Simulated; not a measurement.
# Sr4Pd4Sb2, HSE06: a self-consistent calculation at fixed positions

Program: an electronic-structure code (development build), plane waves with its own PAW datasets. The cell is a known structure type with other elements put in, then strained and with its atoms displaced. It was generated, and needn't be a real material.

## Input

Lengths are in Å, energies in eV and positions fractional. Keys for the starting density, mixing and convergence are left out.

```yaml
crystal:
  lattice:
    - [0.003933, 6.08698, -0.030521]
    - [5.30447, -3.040072, 0.00902]
    - [1.997542, 0.042095, -8.152422]
  atoms:
    - { symbol: Sr, position: [0.559934, 0.733156, 0.659208] }
    - { symbol: Sr, position: [0.749773, 0.206354, 0.873071] }
    - { symbol: Sr, position: [0.492315, 0.299077, 0.348599] }
    - { symbol: Sr, position: [0.187734, 0.689333, 0.140664] }
    - { symbol: Pd, position: [0.292436, 0.261928, 0.975229] }
    - { symbol: Pd, position: [0.054545, 0.779569, 0.474223] }
    - { symbol: Pd, position: [0.758711, 0.726868, 0.987977] }
    - { symbol: Pd, position: [0.988612, 0.287553, 0.498191] }
    - { symbol: Sb, position: [0.100214, 0.963667, 0.753868] }
    - { symbol: Sb, position: [0.834937, 0.977938, 0.263032] }
kpoints:
  mp_grid: { grid: [2, 2, 2], shift: [0, 0, 0] }
magnetization:
  spin_polarized: false
scf:
  occupations: { method: fermi_dirac }
hamiltonian:
  pseudopotentials: { kind: paw }
  xc: hse06
basis:
  ecutwfc: 420
```

## Result

The hybrid ran on the mesh above. Its free energy and density were then corrected to a 4×4×3 mesh, by adding the change that a PBE run showed between the two meshes.

- Free energy: -55073.4817 eV per cell, -5507.3482 eV per atom (its zero depends on the PAW datasets)
- Valence electrons: 142
- k-points at the start of the run: 8
- Spin: not polarised

Electrons near each atom are the smooth valence density's integral over a sphere (radii in Å: Sr 1.40, Pd 1.40, Sb 1.40). The spheres may overlap, only waves up to 11 Å⁻¹ are summed, and the values aren't ionic charges.

| Atom | Electrons |
|---|---|
| Sr 1 | 8.07 |
| Sr 2 | 8.05 |
| Sr 3 | 8.03 |
| Sr 4 | 8.04 |
| Pd 5 | 17.29 |
| Pd 6 | 17.35 |
| Pd 7 | 17.47 |
| Pd 8 | 17.28 |
| Sb 9 | 13.27 |
| Sb 10 | 13.13 |

Long-wave Fourier components of the smooth valence density, as its integral over the cell times exp(-iG·r), in electrons:

| h k l | d, Å | Re | Im |
|---|---|---|---|
| 0 0 1 | 8.150 | 1.01 | 0.75 |
| 1 -1 0 | 5.243 | 30.8 | -4.75 |
| 1 0 0 | 5.238 | 31.9 | 2.67 |
| 0 1 0 | 5.152 | 16.2 | 4.58 |
| 0 1 1 | 4.919 | -1.00 | 3.04 |
| 1 0 1 | 4.693 | -18.1 | 1.87 |
| 1 -1 -1 | 4.656 | 18.8 | -10.3 |
| 1 -1 1 | 4.199 | 28.1 | 0.66 |
| 1 0 -1 | 4.167 | -27.8 | 4.20 |
| 0 0 2 | 4.075 | 27.3 | 14.0 |
| 0 1 -1 | 3.949 | -2.83 | -3.49 |
| 0 1 2 | 3.649 | -3.99 | -0.65 |
| 1 0 2 | 3.441 | 6.24 | -2.92 |
| 1 -1 -2 | 3.410 | -5.88 | -11.1 |

This state isn't known to be the ground state.
